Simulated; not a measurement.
# Nd2Cu2Si2, r2SCAN +U: a self-consistent calculation at fixed positions

Program: an electronic-structure code (development build), plane waves with its own PAW datasets. The cell matches entry 1542215 of the Crystallography Open Database, at 1.012 times its volume per atom.

## Input

Lengths are in Å, energies in eV and positions fractional. Keys for the starting density, mixing and convergence are left out.

```yaml
crystal:
  lattice:
    - [4.22646937, 0.0, 0.0]
    - [-2.11323469, 3.66023291, 0.0]
    - [0.0, 0.0, 7.85259939]
  atoms:
    - { symbol: Nd, position: [0.0, 0.0, 0.0], spin: 3.0 }
    - { symbol: Nd, position: [0.0, 0.0, 0.5], spin: -3.0 }
    - { symbol: Cu, position: [0.3333, 0.6667, 0.25], spin: 1.0 }
    - { symbol: Cu, position: [0.6666, 0.3333, 0.75], spin: -1.0 }
    - { symbol: Si, position: [0.3333, 0.6667, 0.75], spin: 0.0 }
    - { symbol: Si, position: [0.6666, 0.3333, 0.25], spin: 0.0 }
kpoints:
  mp_grid: { grid: [5, 5, 3], shift: [0.0, 0.0, 0.5] }
magnetization:
  spin_polarized: true
scf:
  occupations: { method: fermi_dirac, width: 0.0887 }
hamiltonian:
  pseudopotentials: { kind: paw }
  xc: r2scan
  hubbard:
    projectors: all-electron-ortho-atomic
    sites:
      - { species: Cu, l: d, u_eff: 1.38 }
      - { species: Nd, l: f, u_eff: 2.75 }
basis:
  ecutwfc: 500
```

## Result

- Free energy: -29234.2120 eV per cell, -4872.3687 eV per atom (its zero depends on the PAW datasets)
- Energy extrapolated to zero smearing: -29234.1932 eV per cell
- Valence electrons: 74
- k-points at the start of the run: 38
- Spin: collinear
- Total spin moment of the cell: about 0.0 μB

Electrons near each atom are the smooth valence density's integral over a sphere (radii in Å: Nd 1.40, Cu 1.40, Si 1.40). The spheres may overlap, only waves up to 11 Å⁻¹ are summed, and the values aren't ionic charges. The spin moments are the program's own, from other spheres that don't overlap.

| Atom | Electrons | Spin moment, μB |
|---|---|---|
| Nd 1 | 11.46 | 3.08 |
| Nd 2 | 11.46 | -3.08 |
| Cu 3 | 18.74 | 0.00 |
| Cu 4 | 18.74 | 0.00 |
| Si 5 | 3.47 | 0.00 |
| Si 6 | 3.47 | 0.00 |

Long-wave Fourier components of the smooth valence density, as its integral over the cell times exp(-iG·r), in electrons:

| h k l | d, Å | Re | Im |
|---|---|---|---|
| 0 0 2 | 3.926 | -19.1 | 0.00 |
| 0 1 0 | 3.660 | -1.47 | 0.00 |
| 1 -1 0 | 3.660 | -1.48 | -0.01 |
| 1 0 0 | 3.660 | -1.48 | -0.01 |
| 0 1 1 | 3.317 | 23.8 | 0.00 |
| 0 1 -1 | 3.317 | -23.8 | 0.00 |
| 1 -1 1 | 3.317 | 23.8 | 0.01 |
| 1 -1 -1 | 3.317 | -23.8 | -0.01 |
| 1 0 1 | 3.317 | -23.8 | -0.01 |
| 1 0 -1 | 3.317 | 23.8 | 0.01 |
| 0 1 2 | 2.677 | 25.6 | 0.00 |
| 0 1 -2 | 2.677 | 25.6 | 0.00 |
| 1 -1 2 | 2.677 | 25.6 | 0.00 |
| 1 -1 -2 | 2.677 | 25.6 | 0.00 |

This state isn't known to be the ground state. An open f shell has many self-consistent states, and a run often ends in a higher one.
